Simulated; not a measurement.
# Ta, a composed functional: a self-consistent calculation at fixed positions

Program: an electronic-structure code (development build), plane waves with its own PAW datasets. The cell matches entry 9008552 of the Crystallography Open Database, at 1.007 times its volume per atom.

## Input

Lengths are in Å, energies in eV and positions fractional. Keys for the starting density, mixing and convergence are left out.

```yaml
crystal:
  lattice:
    - [-1.65662559, 1.65662559, 1.65662559]
    - [1.65662559, -1.65662559, 1.65662559]
    - [1.65662559, 1.65662559, -1.65662559]
  atoms:
    - { symbol: Ta, position: [0.0, 0.0, 0.0] }
kpoints:
  mp_grid: { grid: [8, 8, 8], shift: [0.5, 0.5, 0.5] }
magnetization:
  spin_polarized: false
scf:
  occupations: { method: fermi_dirac, width: 0.0134 }
  lower_state_search: "off"
hamiltonian:
  pseudopotentials: { kind: paw }
  xc:
    exchange: { pbe: { weight: 1.0, kappa: 0.695, mu: 0.1575 } }
    correlation: pbe
basis:
  ecutwfc: 420
```

## Result

- Free energy: -9840.7789 eV per cell, -9840.7789 eV per atom (its zero depends on the PAW datasets)
- Energy extrapolated to zero smearing: -9840.7781 eV per cell
- Valence electrons: 13
- k-points at the start of the run: 26
- Spin: not polarised

Electrons near each atom are the smooth valence density's integral over a sphere (radii in Å: Ta 1.40). The spheres may overlap, only waves up to 11 Å⁻¹ are summed, and the values aren't ionic charges.

| Atom | Electrons |
|---|---|
| Ta 1 | 11.33 |

Long-wave Fourier components of the smooth valence density, as its integral over the cell times exp(-iG·r), in electrons:

| h k l | d, Å | Re | Im |
|---|---|---|---|
| 0 1 -1 | 2.343 | 4.58 | 0.00 |
| 1 0 0 | 2.343 | 4.58 | 0.00 |
| 0 0 1 | 2.343 | 4.58 | 0.00 |
| 0 1 0 | 2.343 | 4.58 | 0.00 |
| 1 0 -1 | 2.343 | 4.58 | 0.00 |
| 1 -1 0 | 2.343 | 4.58 | 0.00 |
| 1 1 -1 | 1.657 | 2.19 | 0.00 |
| 1 -1 1 | 1.657 | 2.19 | 0.00 |
| 1 -1 -1 | 1.657 | 2.19 | 0.00 |
| 0 1 1 | 1.353 | 1.02 | 0.00 |
| 0 1 -2 | 1.353 | 1.02 | 0.00 |
| 0 2 -1 | 1.353 | 1.02 | 0.00 |
| 1 0 1 | 1.353 | 1.02 | 0.00 |
| 1 1 0 | 1.353 | 1.02 | 0.00 |

This state isn't known to be the ground state.
